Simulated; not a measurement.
# K2H2Cl2, a composed functional: a self-consistent calculation at fixed positions

Program: an electronic-structure code (development build), plane waves with its own PAW datasets. The cell is a known structure type with other elements put in, at an estimated volume. It was generated, and needn't be a real material.

## Input

Lengths are in Å, energies in eV and positions fractional. Keys for the starting density, mixing and convergence are left out.

```yaml
crystal:
  lattice:
    - [4.358538, 0.0, 0.0]
    - [0.0, 4.358538, 0.0]
    - [0.0, 0.0, 7.121187]
  atoms:
    - { symbol: K, position: [0.0, 0.5, 0.215] }
    - { symbol: K, position: [0.5, 0.0, 0.785] }
    - { symbol: H, position: [0.0, 0.0, 0.0] }
    - { symbol: H, position: [0.5, 0.5, 0.0] }
    - { symbol: Cl, position: [0.0, 0.5, 0.65] }
    - { symbol: Cl, position: [0.5, 0.0, 0.35] }
kpoints:
  mp_grid: { grid: [4, 4, 3], shift: [0.0, 0.0, 0.0] }
magnetization:
  spin_polarized: false
scf:
  occupations: { method: gaussian, width: 0.1977 }
  lower_state_search: "off"
hamiltonian:
  pseudopotentials: { kind: paw }
  xc: { exchange: r2scan, correlation: pbesol }
basis:
  ecutwfc: 500
```

## Result

- Free energy: -5299.0719 eV per cell, -883.1787 eV per atom (its zero depends on the PAW datasets)
- Energy extrapolated to zero smearing: -5298.9874 eV per cell
- Valence electrons: 34
- k-points at the start of the run: 12
- Spin: not polarised

Electrons near each atom are the smooth valence density's integral over a sphere (radii in Å: K 1.40, H 0.66, Cl 1.28). The spheres may overlap, only waves up to 11 Å⁻¹ are summed, and the values aren't ionic charges.

| Atom | Electrons |
|---|---|
| K 1 | 7.84 |
| K 2 | 7.84 |
| H 3 | 0.49 |
| H 4 | 0.49 |
| Cl 5 | 6.14 |
| Cl 6 | 6.14 |

Long-wave Fourier components of the smooth valence density, as its integral over the cell times exp(-iG·r), in electrons:

| h k l | d, Å | Re | Im |
|---|---|---|---|
| 0 0 1 | 7.121 | -2.16 | 0.00 |
| 0 1 1 | 3.717 | 0.00 | 4.25 |
| 0 1 -1 | 3.717 | 0.00 | -4.25 |
| 1 0 1 | 3.717 | 0.00 | -4.25 |
| 1 0 -1 | 3.717 | 0.00 | 4.25 |
| 0 0 2 | 3.561 | -11.7 | 0.00 |
| 1 1 0 | 3.082 | -16.3 | 0.00 |
| 1 -1 0 | 3.082 | -16.3 | 0.00 |
| 1 1 1 | 2.828 | 2.83 | 0.00 |
| 1 1 -1 | 2.828 | 2.83 | 0.00 |
| 1 -1 1 | 2.828 | 2.83 | 0.00 |
| 1 -1 -1 | 2.828 | 2.83 | 0.00 |
| 0 1 2 | 2.757 | 0.00 | 9.81 |
| 0 1 -2 | 2.757 | 0.00 | -9.81 |

This state isn't known to be the ground state.
